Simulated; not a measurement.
# Fe2F6, LDA: a self-consistent calculation at fixed positions

Program: an electronic-structure code (development build), plane waves with its own PAW datasets. The cell is a known structure type with other elements put in, at an estimated volume. It was generated, and needn't be a real material.

## Input

Lengths are in Å, energies in eV and positions fractional. Keys for the starting density, mixing and convergence are left out.

```yaml
crystal:
  lattice:
    - [3.86965474, 0.0, 0.0]
    - [0.0, 3.86965474, 0.0]
    - [0.0, 0.0, 7.73930948]
  atoms:
    - { symbol: Fe, position: [0.0, 0.0, 0.0], spin: 5.0 }
    - { symbol: Fe, position: [0.0, 0.0, 0.5], spin: -5.0 }
    - { symbol: F, position: [0.5, 0.0, 0.0] }
    - { symbol: F, position: [0.5, 0.0, 0.5] }
    - { symbol: F, position: [0.0, 0.5, 0.0] }
    - { symbol: F, position: [0.0, 0.5, 0.5] }
    - { symbol: F, position: [0.0, 0.0, 0.25] }
    - { symbol: F, position: [0.0, 0.0, 0.75] }
kpoints:
  mp_grid: { grid: [5, 5, 3], shift: [0.0, 0.0, 0.5] }
magnetization:
  spin_polarized: true
scf:
  occupations: { method: fermi_dirac, width: 0.0168 }
hamiltonian:
  pseudopotentials: { kind: paw }
  xc: lda
basis:
  ecutwfc: 420
```

## Result

- Free energy: -13601.6378 eV per cell, -1700.2047 eV per atom (its zero depends on the PAW datasets)
- Energy extrapolated to zero smearing: -13601.6363 eV per cell
- Valence electrons: 74
- k-points at the start of the run: 12
- Spin: collinear
- Total spin moment of the cell: about 0.0 μB

Electrons near each atom are the smooth valence density's integral over a sphere (radii in Å: Fe 1.40, F 0.96). The spheres may overlap, only waves up to 11 Å⁻¹ are summed, and the values aren't ionic charges. The spin moments are the program's own, from other spheres that don't overlap.

| Atom | Electrons | Spin moment, μB |
|---|---|---|
| Fe 1 | 16.00 | 3.80 |
| Fe 2 | 16.00 | -3.80 |
| F 3 | 6.70 | 0.20 |
| F 4 | 6.70 | -0.20 |
| F 5 | 6.70 | 0.20 |
| F 6 | 6.70 | -0.20 |
| F 7 | 6.69 | 0.00 |
| F 8 | 6.69 | 0.00 |

Long-wave Fourier components of the smooth valence density, as its integral over the cell times exp(-iG·r), in electrons:

| h k l | d, Å | Re | Im |
|---|---|---|---|
| 0 0 2 | 3.870 | 36.9 | 0.00 |
| 0 1 0 | 3.870 | 36.9 | 0.00 |
| 1 0 0 | 3.870 | 36.9 | 0.00 |
| 0 1 2 | 2.736 | 10.7 | 0.00 |
| 0 1 -2 | 2.736 | 10.7 | 0.00 |
| 1 0 2 | 2.736 | 10.7 | 0.00 |
| 1 0 -2 | 2.736 | 10.7 | 0.00 |
| 1 1 0 | 2.736 | 10.7 | 0.00 |
| 1 -1 0 | 2.736 | 10.7 | 0.00 |
| 1 1 2 | 2.234 | -8.12 | 0.00 |
| 1 1 -2 | 2.234 | -8.12 | 0.00 |
| 1 -1 2 | 2.234 | -8.12 | 0.00 |
| 1 -1 -2 | 2.234 | -8.12 | 0.00 |
| 0 0 4 | 1.935 | 39.1 | 0.00 |

This state isn't known to be the ground state.
